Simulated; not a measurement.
# NC2O2H5, a composed functional: a self-consistent calculation at fixed positions

Program: an electronic-structure code (development build), plane waves with its own PAW datasets. The cell is a crystal's, with a point defect. It was generated, and needn't be a real material.

## Input

Lengths are in Å, energies in eV and positions fractional. Keys for the starting density, mixing and convergence are left out.

```yaml
crystal:
  lattice:
    - [0.722804, 3.119088, 2.547729]
    - [2.298848, -3.21858, 2.486768]
    - [3.117067, 3.220024, -2.512482]
  atoms:
    - { symbol: "N", position: [0.463651, 0.028008, 0.931324] }
    - { symbol: C, position: [0.884089, 0.759666, 0.415602] }
    - { symbol: C, position: [0.607858, 0.717869, 0.685929] }
    - { symbol: O, position: [0.890269, 0.543438, 0.143629] }
    - { symbol: H, position: [0.057963, 0.011453, 0.475393] }
    - { symbol: H, position: [0.383365, 0.574182, 0.592472] }
    - { symbol: H, position: [0.728097, 0.590228, 0.770487] }
    - { symbol: H, position: [0.335847, 0.994821, 0.133856] }
    - { symbol: O, position: [0.278732, 0.116894, 0.865338] }
    - { symbol: H, position: [0.669015, 0.195806, 0.977243] }
kpoints:
  mp_grid: { grid: [3, 3, 3], shift: [0, 0, 0] }
magnetization:
  spin_polarized: false
scf:
  occupations: { method: fermi_dirac }
hamiltonian:
  pseudopotentials: { kind: paw }
  xc: { preset: r2scan0, exx: 0.309 }
basis:
  ecutwfc: 500
```

## Result

The hybrid ran on the mesh above. Its free energy and density were then corrected to a 5×4×4 mesh, by adding the change that an r2SCAN run showed between the two meshes.

- Free energy: -2095.7023 eV per cell, -209.5702 eV per atom (its zero depends on the PAW datasets)
- Valence electrons: 30
- k-points at the start of the run: 14
- Spin: not polarised

Electrons near each atom are the smooth valence density's integral over a sphere (radii in Å: N 1.02, C 1.06, O 0.95, H 0.66). The spheres may overlap, only waves up to 11 Å⁻¹ are summed, and the values aren't ionic charges.

| Atom | Electrons |
|---|---|
| N 1 | 6.74 |
| C 2 | 4.23 |
| C 3 | 4.48 |
| O 4 | 5.74 |
| H 5 | 0.67 |
| H 6 | 0.78 |
| H 7 | 0.88 |
| H 8 | 0.88 |
| O 9 | 6.57 |
| H 10 | 0.85 |

Long-wave Fourier components of the smooth valence density, as the integral over the cell of the density times exp(-iG·r), in electrons:

| h k l | d, Å | Re | Im |
|---|---|---|---|
| 0 0 1 | 4.560 | 6.78 | 3.65 |
| 0 1 0 | 4.295 | 2.76 | 3.07 |
| 0 1 -1 | 3.971 | 1.21 | -12.4 |
| 1 0 0 | 3.928 | -1.63 | 0.89 |
| 1 0 1 | 3.454 | 1.88 | -11.2 |
| 1 -1 1 | 3.169 | -8.39 | -1.71 |
| 1 1 0 | 2.904 | -11.8 | -5.64 |
| 1 -1 0 | 2.893 | 0.66 | -9.17 |
| 0 1 1 | 2.661 | 4.42 | 0.19 |
| 1 0 -1 | 2.653 | -6.25 | 3.88 |
| 1 1 -1 | 2.525 | -9.19 | -2.16 |
| 0 1 -2 | 2.434 | -0.67 | -9.88 |
| 1 -1 2 | 2.385 | 0.84 | 2.13 |
| 1 1 1 | 2.381 | -3.52 | -3.51 |

This state isn't known to be the ground state.
